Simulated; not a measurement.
# C2Ti2O6, PBE: a self-consistent calculation at fixed positions

Program: an electronic-structure code (development build), plane waves with its own PAW datasets. The cell is a known structure type with other elements put in, at an estimated volume. It was generated, and needn't be a real material.

## Input

Lengths are in Å, energies in eV and positions fractional. Keys for the starting density, mixing and convergence are left out.

```yaml
crystal:
  lattice:
    - [2.337742, 4.049087, 0.0]
    - [-2.337742, 4.049087, 0.0]
    - [-2.337742, 1.349692, 4.285084]
  atoms:
    - { symbol: C, position: [0.35986, 0.28028, 0.07958] }
    - { symbol: C, position: [0.64014, 0.71972, 0.92042] }
    - { symbol: Ti, position: [0.1459, 0.7082, 0.4377] }
    - { symbol: Ti, position: [0.8541, 0.2918, 0.5623] }
    - { symbol: O, position: [0.5649, 0.21076, 0.73725] }
    - { symbol: O, position: [0.22434, 0.82765, 0.73725] }
    - { symbol: O, position: [0.94801, 0.48709, 0.73725] }
    - { symbol: O, position: [0.4351, 0.78924, 0.26275] }
    - { symbol: O, position: [0.77566, 0.17235, 0.26275] }
    - { symbol: O, position: [0.05199, 0.51291, 0.26275] }
kpoints:
  mp_grid: { grid: [5, 5, 4], shift: [0.0, 0.5, 0.5] }
magnetization:
  spin_polarized: false
scf:
  occupations: { method: fermi_dirac }
  lower_state_search: "off"
hamiltonian:
  pseudopotentials: { kind: paw }
  xc: pbe
basis:
  ecutwfc: 420
```

## Result

- Free energy: -8894.9157 eV per cell, -889.4916 eV per atom (its zero depends on the PAW datasets)
- Energy extrapolated to zero smearing: -8894.9153 eV per cell
- Valence electrons: 68
- k-points at the start of the run: 50
- Spin: not polarised

Electrons near each atom are the smooth valence density's integral over a sphere (radii in Å: C 1.06, Ti 1.40, O 0.95). The spheres may overlap, only waves up to 11 Å⁻¹ are summed, and the values aren't ionic charges.

| Atom | Electrons |
|---|---|
| C 1 | 3.13 |
| C 2 | 3.13 |
| Ti 3 | 13.96 |
| Ti 4 | 13.96 |
| O 5 | 5.83 |
| O 6 | 5.83 |
| O 7 | 5.83 |
| O 8 | 5.83 |
| O 9 | 5.83 |
| O 10 | 5.83 |

Long-wave Fourier components of the smooth valence density, as its integral over the cell times exp(-iG·r), in electrons:

| h k l | d, Å | Re | Im |
|---|---|---|---|
| 0 0 1 | 4.285 | -14.3 | 0.00 |
| 0 1 1 | 3.862 | 9.06 | 0.00 |
| 1 0 0 | 3.862 | 9.06 | 0.00 |
| 1 1 0 | 3.862 | 9.06 | 0.00 |
| 1 1 1 | 3.426 | -7.78 | 0.00 |
| 0 1 0 | 3.426 | -7.78 | 0.00 |
| 1 0 -1 | 3.426 | -7.78 | 0.00 |
| 0 1 2 | 2.517 | -11.8 | 0.00 |
| 1 0 1 | 2.517 | -11.8 | 0.00 |
| 1 1 -1 | 2.517 | -11.8 | 0.00 |
| 1 2 1 | 2.338 | 3.90 | 0.00 |
| 1 -1 -1 | 2.338 | 3.90 | 0.00 |
| 2 1 0 | 2.338 | 3.90 | 0.00 |
| 0 1 -1 | 2.171 | -1.75 | 0.00 |

This state isn't known to be the ground state.
